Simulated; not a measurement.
# CuCl2Ca2Br2, PBE: a self-consistent calculation at fixed positions

Program: an electronic-structure code (development build), plane waves with its own PAW datasets. The cell is a known structure type with other elements put in, then strained and with its atoms displaced. It was generated, and needn't be a real material.

## Input

Lengths are in Å, energies in eV and positions fractional. Keys for the starting density, mixing and convergence are left out.

```yaml
crystal:
  lattice:
    - [0.124213, 4.418335, -0.008878]
    - [4.453856, 0.124213, 0.076101]
    - [2.141161, 2.288525, -8.61478]
  atoms:
    - { symbol: Cu, position: [0.513527, 0.497389, 0.995438] }
    - { symbol: Cl, position: [0.323885, 0.334525, 0.360953] }
    - { symbol: Cl, position: [0.696819, 0.668004, 0.628036] }
    - { symbol: Ca, position: [0.116857, 0.119016, 0.78568] }
    - { symbol: Ca, position: [0.907613, 0.874382, 0.210834] }
    - { symbol: Br, position: [0.494543, 0.985128, 0.000736] }
    - { symbol: Br, position: [0.994704, 0.49472, 0.997989] }
kpoints:
  mp_grid: { grid: [4, 4, 2], shift: [0.5, 0.5, 0.5] }
magnetization:
  spin_polarized: false
scf:
  occupations: { method: fermi_dirac }
  lower_state_search: "off"
hamiltonian:
  pseudopotentials: { kind: paw }
  xc: pbe
basis:
  ecutwfc: 420
```

## Result

- Free energy: -17990.1142 eV per cell, -2570.0163 eV per atom (its zero depends on the PAW datasets)
- Energy extrapolated to zero smearing: -17990.0748 eV per cell
- Valence electrons: 67
- k-points at the start of the run: 16
- Spin: not polarised

Electrons near each atom are the smooth valence density's integral over a sphere (radii in Å: Cu 1.40, Cl 1.28, Ca 1.40, Br 1.40). The spheres may overlap, only waves up to 11 Å⁻¹ are summed, and the values aren't ionic charges.

| Atom | Electrons |
|---|---|
| Cu 1 | 19.38 |
| Cl 2 | 6.16 |
| Cl 3 | 6.15 |
| Ca 4 | 8.42 |
| Ca 5 | 8.42 |
| Br 6 | 6.57 |
| Br 7 | 6.61 |

Long-wave Fourier components of the smooth valence density, as its integral over the cell times exp(-iG·r), in electrons:

| h k l | d, Å | Re | Im |
|---|---|---|---|
| 0 0 1 | 8.645 | 26.3 | 0.32 |
| 0 1 0 | 4.343 | -11.5 | 0.26 |
| 0 0 2 | 4.322 | 12.1 | 0.67 |
| 1 0 1 | 4.282 | -9.82 | 0.39 |
| 0 1 1 | 4.271 | -7.70 | -0.27 |
| 1 0 0 | 4.270 | -9.21 | 0.78 |
| 0 1 -1 | 3.580 | -13.4 | 0.05 |
| 1 0 2 | 3.513 | -12.5 | 0.88 |
| 1 0 -1 | 3.495 | -12.2 | 1.32 |
| 0 1 2 | 3.463 | -11.5 | -0.74 |
| 1 1 1 | 3.224 | 28.2 | -2.11 |
| 1 -1 0 | 3.048 | 27.2 | -2.84 |
| 1 1 0 | 3.042 | 6.21 | -1.37 |
| 1 1 2 | 3.000 | 7.50 | -0.89 |

This state isn't known to be the ground state.
